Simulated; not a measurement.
# V2O8Nd2, PBE: a self-consistent calculation at fixed positions

Program: an electronic-structure code (development build), plane waves with its own PAW datasets. The cell is a known structure type with other elements put in, then strained and with its atoms displaced. It was generated, and needn't be a real material.

## Input

Lengths are in Å, energies in eV and positions fractional. Keys for the starting density, mixing and convergence are left out.

```yaml
crystal:
  lattice:
    - [-3.611708, 3.663569, 3.249724]
    - [3.568122, -3.639943, 3.17366]
    - [3.656374, 3.684609, -3.222986]
  atoms:
    - { symbol: V, position: [0.531211, 0.512442, 0.010084] }
    - { symbol: V, position: [0.286248, 0.769025, 0.497916] }
    - { symbol: O, position: [0.501675, 0.320827, 0.180053] }
    - { symbol: O, position: [0.077669, 0.420002, 0.311624] }
    - { symbol: O, position: [0.164145, 0.330256, 0.82066] }
    - { symbol: O, position: [0.109395, 0.791893, 0.700739] }
    - { symbol: O, position: [0.223353, 0.94121, 0.336093] }
    - { symbol: O, position: [0.696189, 0.472429, 0.79882] }
    - { symbol: O, position: [0.621063, 0.920571, 0.683907] }
    - { symbol: O, position: [0.665616, 0.855861, 0.192555] }
    - { symbol: Nd, position: [0.991753, 0.994059, 0.986109] }
    - { symbol: Nd, position: [0.783373, 0.273226, 0.527462] }
kpoints:
  mp_grid: { grid: [4, 4, 4], shift: [0.5, 0.0, 0.0] }
magnetization:
  spin_polarized: false
scf:
  occupations: { method: fermi_dirac }
  lower_state_search: "off"
hamiltonian:
  pseudopotentials: { kind: paw }
  xc: pbe
basis:
  ecutwfc: 420
```

## Result

- Free energy: -25037.6044 eV per cell, -2086.4670 eV per atom (its zero depends on the PAW datasets)
- Energy extrapolated to zero smearing: -25037.0210 eV per cell
- Valence electrons: 102
- k-points at the start of the run: 32
- Spin: not polarised

Electrons near each atom are the smooth valence density's integral over a sphere (radii in Å: V 1.40, O 0.95, Nd 1.40). The spheres may overlap, only waves up to 11 Å⁻¹ are summed, and the values aren't ionic charges.

| Atom | Electrons |
|---|---|
| V 1 | 14.09 |
| V 2 | 14.72 |
| O 3 | 5.67 |
| O 4 | 5.74 |
| O 5 | 5.67 |
| O 6 | 5.65 |
| O 7 | 5.69 |
| O 8 | 5.72 |
| O 9 | 5.80 |
| O 10 | 5.72 |
| Nd 11 | 11.54 |
| Nd 12 | 11.61 |

Long-wave Fourier components of the smooth valence density, as the integral over the cell of the density times exp(-iG·r), in electrons:

| h k l | d, Å | Re | Im |
|---|---|---|---|
| 0 0 1 | 5.183 | -0.42 | 2.47 |
| 1 -1 0 | 5.120 | -0.07 | -0.49 |
| 1 0 0 | 4.854 | -1.79 | -0.38 |
| 1 0 -1 | 4.833 | 0.39 | 2.23 |
| 0 1 -1 | 4.818 | -4.53 | -3.65 |
| 0 1 0 | 4.768 | -1.20 | 2.63 |
| 1 -1 1 | 3.674 | 40.5 | -3.63 |
| 1 -1 -1 | 3.612 | 38.9 | -0.26 |
| 1 1 -1 | 3.211 | -1.65 | 1.80 |
| 1 0 1 | 2.929 | -8.62 | 11.4 |
| 0 1 -2 | 2.928 | -4.72 | 6.49 |
| 2 -1 0 | 2.921 | -9.00 | 8.52 |
| 1 0 -2 | 2.916 | -13.1 | -11.5 |
| 2 -1 -1 | 2.901 | -9.02 | -8.84 |

This state isn't known to be the ground state. Spin polarisation was switched off, and a magnetic state may lie much lower.
